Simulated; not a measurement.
# Lu2Zn2Ga2, a composed functional: a self-consistent calculation at fixed positions

Program: an electronic-structure code (development build), plane waves with its own PAW datasets. The cell is a known structure type with other elements put in, at an estimated volume. It was generated, and needn't be a real material.

## Input

Lengths are in Å, energies in eV and positions fractional. Keys for the starting density, mixing and convergence are left out.

```yaml
crystal:
  lattice:
    - [4.45595, 0.0, 0.0]
    - [-2.227975, 3.858967, 0.0]
    - [0.0, 0.0, 7.301823]
  atoms:
    - { symbol: Lu, position: [0.0, 0.0, 0.247] }
    - { symbol: Lu, position: [0.0, 0.0, 0.747] }
    - { symbol: Zn, position: [0.3333, 0.6667, 0.0518] }
    - { symbol: Zn, position: [0.6666, 0.3333, 0.5518] }
    - { symbol: Ga, position: [0.3333, 0.6667, 0.467] }
    - { symbol: Ga, position: [0.6666, 0.3333, 0.967] }
kpoints:
  mp_grid: { grid: [5, 5, 3], shift: [0.0, 0.0, 0.5] }
magnetization:
  spin_polarized: false
scf:
  occupations: { method: fermi_dirac }
  lower_state_search: "off"
hamiltonian:
  pseudopotentials: { kind: paw }
  xc: { exchange: { slater: 0.68, rpw86: 0.32 }, correlation: pbe }
basis:
  ecutwfc: 420
```

## Result

- Free energy: -43022.3455 eV per cell, -7170.3909 eV per atom (its zero depends on the PAW datasets)
- Energy extrapolated to zero smearing: -43022.3166 eV per cell
- Valence electrons: 100
- k-points at the start of the run: 24
- Spin: not polarised

Electrons near each atom are the smooth valence density's integral over a sphere (radii in Å: Lu 1.40, Zn 1.40, Ga 1.40). The spheres may overlap, only waves up to 11 Å⁻¹ are summed, and the values aren't ionic charges.

| Atom | Electrons |
|---|---|
| Lu 1 | 22.77 |
| Lu 2 | 22.77 |
| Zn 3 | 11.36 |
| Zn 4 | 11.36 |
| Ga 5 | 12.09 |
| Ga 6 | 12.09 |

Long-wave Fourier components of the smooth valence density, as its integral over the cell times exp(-iG·r), in electrons:

| h k l | d, Å | Re | Im |
|---|---|---|---|
| 0 1 0 | 3.859 | 19.0 | 0.00 |
| 1 0 0 | 3.859 | 19.0 | -0.01 |
| 1 -1 0 | 3.859 | 19.0 | -0.01 |
| 0 0 2 | 3.651 | -4.69 | -4.64 |
| 0 1 1 | 3.412 | 8.49 | -1.68 |
| 0 1 -1 | 3.412 | -8.49 | -1.68 |
| 1 0 1 | 3.412 | -8.49 | 1.67 |
| 1 0 -1 | 3.412 | 8.49 | 1.68 |
| 1 -1 1 | 3.412 | 8.49 | -1.67 |
| 1 -1 -1 | 3.412 | -8.49 | -1.68 |
| 0 1 2 | 2.652 | -45.5 | 0.13 |
| 0 1 -2 | 2.652 | -45.5 | -0.13 |
| 1 0 2 | 2.652 | -45.5 | 0.13 |
| 1 0 -2 | 2.652 | -45.5 | -0.14 |

This state isn't known to be the ground state.
